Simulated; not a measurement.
# Au4I4, PBE: a self-consistent calculation at fixed positions

Program: an electronic-structure code (development build), plane waves with its own PAW datasets. The cell matches entry 9008986 of the Crystallography Open Database, at 0.996 times its volume per atom.

## Input

Lengths are in Å, energies in eV and positions fractional. Keys for the starting density, mixing and convergence are left out.

```yaml
crystal:
  lattice:
    - [4.344768, 0.0, 0.0]
    - [0.0, 4.344768, 0.0]
    - [0.0, 0.0, 13.713486]
  atoms:
    - { symbol: Au, position: [0.0, 0.0, 0.0] }
    - { symbol: Au, position: [0.5, 0.0, 0.5] }
    - { symbol: Au, position: [0.5, 0.5, 0.0] }
    - { symbol: Au, position: [0.0, 0.5, 0.5] }
    - { symbol: I, position: [0.25, 0.25, 0.153] }
    - { symbol: I, position: [0.25, 0.25, 0.653] }
    - { symbol: I, position: [0.75, 0.75, 0.347] }
    - { symbol: I, position: [0.75, 0.75, 0.847] }
kpoints:
  mp_grid: { grid: [4, 4, 2], shift: [0.5, 0.5, 0.0] }
magnetization:
  spin_polarized: false
scf:
  occupations: { method: fermi_dirac, width: 0.0179 }
  lower_state_search: "off"
hamiltonian:
  pseudopotentials: { kind: paw }
  xc: pbe
basis:
  ecutwfc: 420
```

## Result

- Free energy: -82649.3222 eV per cell, -10331.1653 eV per atom (its zero depends on the PAW datasets)
- Energy extrapolated to zero smearing: -82649.3222 eV per cell
- Valence electrons: 144
- k-points at the start of the run: 6
- Spin: not polarised

Electrons near each atom are the smooth valence density's integral over a sphere (radii in Å: Au 1.40, I 1.40). The spheres may overlap, only waves up to 11 Å⁻¹ are summed, and the values aren't ionic charges.

| Atom | Electrons |
|---|---|
| Au 1 | 17.83 |
| Au 2 | 17.83 |
| Au 3 | 17.83 |
| Au 4 | 17.83 |
| I 5 | 15.14 |
| I 6 | 15.14 |
| I 7 | 15.14 |
| I 8 | 15.14 |

Long-wave Fourier components of the smooth valence density, as its integral over the cell times exp(-iG·r), in electrons:

| h k l | d, Å | Re | Im |
|---|---|---|---|
| 0 0 2 | 6.857 | 47.9 | 0.00 |
| 0 1 2 | 3.670 | -44.0 | 0.00 |
| 0 1 -2 | 3.670 | 44.0 | 0.00 |
| 1 0 2 | 3.670 | -44.0 | 0.00 |
| 1 0 -2 | 3.670 | 44.0 | 0.00 |
| 0 0 4 | 3.428 | 17.6 | 0.00 |
| 1 1 0 | 3.072 | -40.9 | 0.00 |
| 1 -1 0 | 3.072 | 40.9 | 0.00 |
| 1 1 1 | 2.998 | 46.7 | 0.00 |
| 1 1 -1 | 2.998 | 46.7 | 0.00 |
| 1 -1 1 | 2.998 | 46.7 | 0.00 |
| 1 -1 -1 | 2.998 | 46.7 | 0.00 |
| 1 1 2 | 2.804 | 13.1 | 0.00 |
| 1 1 -2 | 2.804 | 13.1 | 0.00 |

This state isn't known to be the ground state.
